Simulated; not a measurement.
# Co4Ho12, PBE: a self-consistent calculation at fixed positions

Program: an electronic-structure code (development build), plane waves with its own PAW datasets. The cell is strained, with displaced atoms. It was generated, and needn't be a real material.

## Input

Lengths are in Å, energies in eV and positions fractional. Keys for the starting density, mixing and convergence are left out.

```yaml
crystal:
  lattice:
    - [6.800271, 0.173113, -0.214999]
    - [0.232477, 9.105544, 0.07682]
    - [-0.193033, 0.051359, 6.201113]
  atoms:
    - { symbol: Co, position: [0.395668, 0.259327, 0.9409] }
    - { symbol: Co, position: [0.125122, 0.734546, 0.416496] }
    - { symbol: Co, position: [0.887558, 0.254632, 0.572231] }
    - { symbol: Co, position: [0.629848, 0.754393, 0.075239] }
    - { symbol: Ho, position: [0.172569, 0.070037, 0.684527] }
    - { symbol: Ho, position: [0.311852, 0.93355, 0.198855] }
    - { symbol: Ho, position: [0.680074, 0.441036, 0.827692] }
    - { symbol: Ho, position: [0.84069, 0.580009, 0.310096] }
    - { symbol: Ho, position: [0.815035, 0.929729, 0.302764] }
    - { symbol: Ho, position: [0.702488, 0.066425, 0.837457] }
    - { symbol: Ho, position: [0.318865, 0.554805, 0.189065] }
    - { symbol: Ho, position: [0.196742, 0.431898, 0.679975] }
    - { symbol: Ho, position: [0.043762, 0.246416, 0.1177] }
    - { symbol: Ho, position: [0.4546, 0.769261, 0.624725] }
    - { symbol: Ho, position: [0.550013, 0.265068, 0.36655] }
    - { symbol: Ho, position: [0.960438, 0.747089, 0.872729] }
kpoints:
  mp_grid: { grid: [3, 2, 3], shift: [0.5, 0.5, 0.0] }
magnetization:
  spin_polarized: false
scf:
  occupations: { method: fermi_dirac }
  lower_state_search: "off"
hamiltonian:
  pseudopotentials: { kind: paw }
  xc: pbe
basis:
  ecutwfc: 420
```

## Result

- Free energy: -156308.6800 eV per cell, -9769.2925 eV per atom (its zero depends on the PAW datasets)
- Energy extrapolated to zero smearing: -156304.7916 eV per cell
- Valence electrons: 320
- k-points at the start of the run: 9
- Spin: not polarised

Electrons near each atom are the smooth valence density's integral over a sphere (radii in Å: Co 1.39, Ho 1.40). The spheres may overlap, only waves up to 11 Å⁻¹ are summed, and the values aren't ionic charges.

| Atom | Electrons |
|---|---|
| Co 1 | 16.74 |
| Co 2 | 16.88 |
| Co 3 | 16.73 |
| Co 4 | 16.81 |
| Ho 5 | 19.10 |
| Ho 6 | 19.08 |
| Ho 7 | 19.06 |
| Ho 8 | 19.21 |
| Ho 9 | 19.15 |
| Ho 10 | 19.07 |
| Ho 11 | 19.11 |
| Ho 12 | 19.12 |
| Ho 13 | 19.03 |
| Ho 14 | 19.08 |
| Ho 15 | 19.09 |
| Ho 16 | 19.05 |

Long-wave Fourier components of the smooth valence density, as its integral over the cell times exp(-iG·r), in electrons:

| h k l | d, Å | Re | Im |
|---|---|---|---|
| 0 1 0 | 9.095 | -2.43 | 0.77 |
| 1 0 0 | 6.784 | 4.33 | 0.23 |
| 0 0 1 | 6.191 | 5.00 | -5.99 |
| 1 1 0 | 5.578 | 0.45 | 5.87 |
| 1 -1 0 | 5.308 | 3.51 | 1.65 |
| 0 1 1 | 5.164 | 31.1 | -2.16 |
| 0 1 -1 | 5.073 | -28.1 | -4.17 |
| 1 0 -1 | 4.724 | -14.9 | 7.71 |
| 0 2 0 | 4.548 | -36.1 | 5.62 |
| 1 0 1 | 4.435 | -15.7 | 9.22 |
| 1 1 -1 | 4.230 | -31.2 | 1.79 |
| 1 -1 -1 | 4.156 | 35.6 | -3.63 |
| 1 1 1 | 4.063 | -18.4 | 8.56 |
| 1 -1 1 | 3.914 | 27.8 | 0.51 |

This state isn't known to be the ground state.
